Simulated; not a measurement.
# Se2ScRb, r2SCAN: a self-consistent calculation at fixed positions

Program: an electronic-structure code (development build), plane waves with its own PAW datasets. The cell is a known structure type with other elements put in, then strained and with its atoms displaced. It was generated, and needn't be a real material.

## Input

Lengths are in Å, energies in eV and positions fractional. Keys for the starting density, mixing and convergence are left out.

```yaml
crystal:
  lattice:
    - [4.095532, 0.026811, 0.04139]
    - [-2.024548, 3.449907, -0.054502]
    - [0.063417, -2.383283, 7.782384]
  atoms:
    - { symbol: Se, position: [0.262097, 0.458801, 0.685276] }
    - { symbol: Se, position: [0.743886, 0.50362, 0.294801] }
    - { symbol: Sc, position: [0.484966, 0.013661, 0.482767] }
    - { symbol: Rb, position: [0.058004, 0.047507, 0.007898] }
kpoints:
  mp_grid: { grid: [5, 5, 3], shift: [0.0, 0.5, 0.5] }
magnetization:
  spin_polarized: false
scf:
  occupations: { method: fermi_dirac }
  lower_state_search: "off"
hamiltonian:
  pseudopotentials: { kind: paw }
  xc: r2scan
basis:
  ecutwfc: 500
```

## Result

- Free energy: -16381.9968 eV per cell, -4095.4992 eV per atom (its zero depends on the PAW datasets)
- Energy extrapolated to zero smearing: -16381.9968 eV per cell
- Valence electrons: 52
- k-points at the start of the run: 38
- Spin: not polarised

Electrons near each atom are the smooth valence density's integral over a sphere (radii in Å: Se 1.40, Sc 1.40, Rb 1.40). The spheres may overlap, only waves up to 11 Å⁻¹ are summed, and the values aren't ionic charges.

| Atom | Electrons |
|---|---|
| Se 1 | 15.11 |
| Se 2 | 15.18 |
| Sc 3 | 9.36 |
| Rb 4 | 7.50 |

Long-wave Fourier components of the smooth valence density, as its integral over the cell times exp(-iG·r), in electrons:

| h k l | d, Å | Re | Im |
|---|---|---|---|
| 0 0 1 | 7.758 | -12.2 | -2.05 |
| 0 0 2 | 3.879 | -6.75 | -1.39 |
| 1 0 0 | 3.509 | -3.69 | -2.40 |
| 1 -1 0 | 3.451 | 2.77 | -2.24 |
| 0 1 -1 | 3.435 | 2.80 | 0.39 |
| 1 0 -1 | 3.385 | -10.3 | 0.19 |
| 1 -1 1 | 3.381 | -12.0 | 3.16 |
| 0 1 0 | 3.301 | -11.7 | -4.70 |
| 1 0 1 | 3.038 | 31.3 | 0.50 |
| 0 1 -2 | 3.001 | 28.7 | -2.81 |
| 1 -1 -1 | 2.966 | 28.5 | -3.32 |
| 1 -1 2 | 2.837 | 8.25 | -3.08 |
| 1 0 -2 | 2.810 | 11.9 | -2.35 |
| 0 1 1 | 2.752 | 7.13 | 0.38 |

This state isn't known to be the ground state.
